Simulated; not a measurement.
# ZrAg, revPBE: a self-consistent calculation at fixed positions

Program: an electronic-structure code (development build), plane waves with its own PAW datasets. The cell is a known structure type with other elements put in, at an estimated volume. It was generated, and needn't be a real material.

## Input

Lengths are in Å, energies in eV and positions fractional. Keys for the starting density, mixing and convergence are left out.

```yaml
crystal:
  lattice:
    - [0.0, 2.563144, 2.563144]
    - [2.563144, 0.0, 2.563144]
    - [2.563144, 2.563144, 0.0]
  atoms:
    - { symbol: Zr, position: [0.0, 0.0, 0.0] }
    - { symbol: Ag, position: [0.5, 0.5, 0.5] }
kpoints:
  mp_grid: { grid: [6, 6, 6], shift: [0.0, 0.0, 0.0] }
magnetization:
  spin_polarized: false
scf:
  occupations: { method: fermi_dirac, width: 0.0911 }
  lower_state_search: "off"
hamiltonian:
  pseudopotentials: { kind: paw }
  xc: revpbe
basis:
  ecutwfc: 420
```

## Result

- Free energy: -11782.3734 eV per cell, -5891.1867 eV per atom (its zero depends on the PAW datasets)
- Energy extrapolated to zero smearing: -11782.3400 eV per cell
- Valence electrons: 31
- k-points at the start of the run: 16
- Spin: not polarised

Electrons near each atom are the smooth valence density's integral over a sphere (radii in Å: Zr 1.40, Ag 1.40). The spheres may overlap, only waves up to 11 Å⁻¹ are summed, and the values aren't ionic charges.

| Atom | Electrons |
|---|---|
| Zr 1 | 10.44 |
| Ag 2 | 18.76 |

Long-wave Fourier components of the smooth valence density, as its integral over the cell times exp(-iG·r), in electrons:

| h k l | d, Å | Re | Im |
|---|---|---|---|
| 0 0 1 | 2.960 | -6.61 | 0.00 |
| 0 1 0 | 2.960 | -6.61 | 0.00 |
| 1 0 0 | 2.960 | -6.61 | 0.00 |
| 1 1 1 | 2.960 | -6.61 | 0.00 |
| 0 1 1 | 2.563 | 15.8 | 0.00 |
| 1 0 1 | 2.563 | 15.8 | 0.00 |
| 1 1 0 | 2.563 | 15.8 | 0.00 |
| 0 1 -1 | 1.812 | 9.71 | 0.00 |
| 1 0 -1 | 1.812 | 9.71 | 0.00 |
| 1 1 2 | 1.812 | 9.71 | 0.00 |
| 1 2 1 | 1.812 | 9.71 | 0.00 |
| 1 -1 0 | 1.812 | 9.71 | 0.00 |
| 2 1 1 | 1.812 | 9.71 | 0.00 |
| 0 1 2 | 1.546 | -3.70 | 0.00 |

This state isn't known to be the ground state.
